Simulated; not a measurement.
# SrCoO3, PBE0: a self-consistent calculation at fixed positions

Program: an electronic-structure code (development build), plane waves with its own PAW datasets. The cell matches entry 1551939 of the Crystallography Open Database, at 1.046 times its volume per atom.

## Input

Lengths are in Å, energies in eV and positions fractional. Keys for the starting density, mixing and convergence are left out.

```yaml
crystal:
  lattice:
    - [3.887072, 0.0, 0.0]
    - [0.0, 3.887072, 0.0]
    - [0.0, 0.0, 3.887072]
  atoms:
    - { symbol: Sr, position: [0.0, 0.0, 0.0] }
    - { symbol: Co, position: [0.5, 0.5, 0.5], spin: 3.0 }
    - { symbol: O, position: [0.5, 0.5, 0.0] }
    - { symbol: O, position: [0.0, 0.5, 0.5] }
    - { symbol: O, position: [0.5, 0.0, 0.5] }
kpoints:
  mp_grid: { grid: [5, 5, 5], shift: [0, 0, 0] }
magnetization:
  spin_polarized: true
scf:
  occupations: { method: fermi_dirac }
hamiltonian:
  pseudopotentials: { kind: paw }
  xc: pbe0
basis:
  ecutwfc: 420
```

## Result

- Free energy: -10373.5333 eV per cell, -2074.7067 eV per atom (its zero depends on the PAW datasets)
- Energy extrapolated to zero smearing: -10373.5310 eV per cell
- Valence electrons: 45
- k-points at the start of the run: 10
- Spin: collinear
- Total spin moment of the cell: about 3.0 μB

Electrons near each atom are the smooth valence density's integral over a sphere (radii in Å: Sr 1.40, Co 1.39, O 0.95). The spheres may overlap, only waves up to 11 Å⁻¹ are summed, and the values aren't ionic charges. The spin moments are the program's own, from other spheres that don't overlap.

| Atom | Electrons | Spin moment, μB |
|---|---|---|
| Sr 1 | 8.02 | 0.00 |
| Co 2 | 17.26 | 2.71 |
| O 3 | 5.68 | 0.11 |
| O 4 | 5.68 | 0.11 |
| O 5 | 5.66 | -0.09 |

Long-wave Fourier components of the smooth valence density, as its integral over the cell times exp(-iG·r), in electrons:

| h k l | d, Å | Re | Im |
|---|---|---|---|
| 0 0 1 | 3.887 | -12.7 | 0.00 |
| 0 1 0 | 3.887 | -12.7 | 0.00 |
| 1 0 0 | 3.887 | -12.7 | 0.00 |
| 0 1 1 | 2.749 | 11.6 | 0.00 |
| 0 1 -1 | 2.749 | 11.6 | 0.00 |
| 1 0 1 | 2.749 | 11.6 | 0.00 |
| 1 0 -1 | 2.749 | 11.5 | 0.00 |
| 1 1 0 | 2.749 | 11.6 | 0.00 |
| 1 -1 0 | 2.749 | 11.6 | 0.00 |
| 1 1 1 | 2.244 | 3.12 | 0.00 |
| 1 1 -1 | 2.244 | 3.18 | 0.00 |
| 1 -1 1 | 2.244 | 3.12 | 0.00 |
| 1 -1 -1 | 2.244 | 3.18 | 0.00 |
| 0 0 2 | 1.944 | 20.0 | 0.00 |

This state isn't known to be the ground state. A hybrid can settle in a wrong state on a partly filled d or f shell, so these values are doubtful.
